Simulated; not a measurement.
# Co8B2Y2, PBE: a self-consistent calculation at fixed positions

Program: an electronic-structure code (development build), plane waves with its own PAW datasets. The cell matches entry 1511072 of the Crystallography Open Database, at 1.016 times its volume per atom.

## Input

Lengths are in Å, energies in eV and positions fractional. Keys for the starting density, mixing and convergence are left out.

```yaml
crystal:
  lattice:
    - [5.045851, 0.0, 0.0]
    - [-2.522926, 4.369838, 0.0]
    - [0.0, 0.0, 6.928496]
  atoms:
    - { symbol: Co, position: [0.3333, 0.6667, 0.0] }
    - { symbol: Co, position: [0.6666, 0.3333, 0.0] }
    - { symbol: B, position: [0.3333, 0.6667, 0.5] }
    - { symbol: B, position: [0.6666, 0.3333, 0.5] }
    - { symbol: "Y", position: [0.0, 0.0, 0.5] }
    - { symbol: "Y", position: [0.0, 0.0, 0.0] }
    - { symbol: Co, position: [0.5, 0.0, 0.283] }
    - { symbol: Co, position: [0.5, 0.5, 0.283] }
    - { symbol: Co, position: [0.0, 0.5, 0.283] }
    - { symbol: Co, position: [0.0, 0.5, 0.717] }
    - { symbol: Co, position: [0.5, 0.5, 0.717] }
    - { symbol: Co, position: [0.5, 0.0, 0.717] }
kpoints:
  mp_grid: { grid: [4, 4, 3], shift: [0.0, 0.0, 0.0] }
magnetization:
  spin_polarized: false
scf:
  occupations: { method: fermi_dirac }
  lower_state_search: "off"
hamiltonian:
  pseudopotentials: { kind: paw }
  xc: pbe
basis:
  ecutwfc: 420
```

## Result

- Free energy: -49021.5850 eV per cell, -4085.1321 eV per atom (its zero depends on the PAW datasets)
- Energy extrapolated to zero smearing: -49021.2581 eV per cell
- Valence electrons: 164
- k-points at the start of the run: 14
- Spin: not polarised

Electrons near each atom are the smooth valence density's integral over a sphere (radii in Å: Co 1.39, B 1.15, Y 1.40). The spheres may overlap, only waves up to 11 Å⁻¹ are summed, and the values aren't ionic charges.

| Atom | Electrons |
|---|---|
| Co 1 | 16.75 |
| Co 2 | 16.75 |
| B 3 | 3.02 |
| B 4 | 3.02 |
| Y 5 | 8.94 |
| Y 6 | 8.95 |
| Co 7 | 17.07 |
| Co 8 | 17.07 |
| Co 9 | 17.07 |
| Co 10 | 17.07 |
| Co 11 | 17.07 |
| Co 12 | 17.07 |

Long-wave Fourier components of the smooth valence density, as its integral over the cell times exp(-iG·r), in electrons:

| h k l | d, Å | Re | Im |
|---|---|---|---|
| 0 0 1 | 6.928 | 7.01 | 0.00 |
| 0 1 0 | 4.370 | -31.0 | 0.00 |
| 1 0 0 | 4.370 | -31.1 | -0.01 |
| 1 -1 0 | 4.370 | -31.1 | -0.01 |
| 0 1 1 | 3.696 | -6.34 | 0.00 |
| 0 1 -1 | 3.696 | -6.34 | 0.00 |
| 1 0 1 | 3.696 | -6.36 | 0.00 |
| 1 0 -1 | 3.696 | -6.36 | 0.00 |
| 1 -1 1 | 3.696 | -6.36 | 0.00 |
| 1 -1 -1 | 3.696 | -6.36 | 0.00 |
| 0 0 2 | 3.464 | -31.4 | 0.00 |
| 0 1 2 | 2.715 | 18.1 | 0.00 |
| 0 1 -2 | 2.715 | 18.1 | 0.00 |
| 1 0 2 | 2.715 | 18.1 | 0.00 |

This state isn't known to be the ground state.
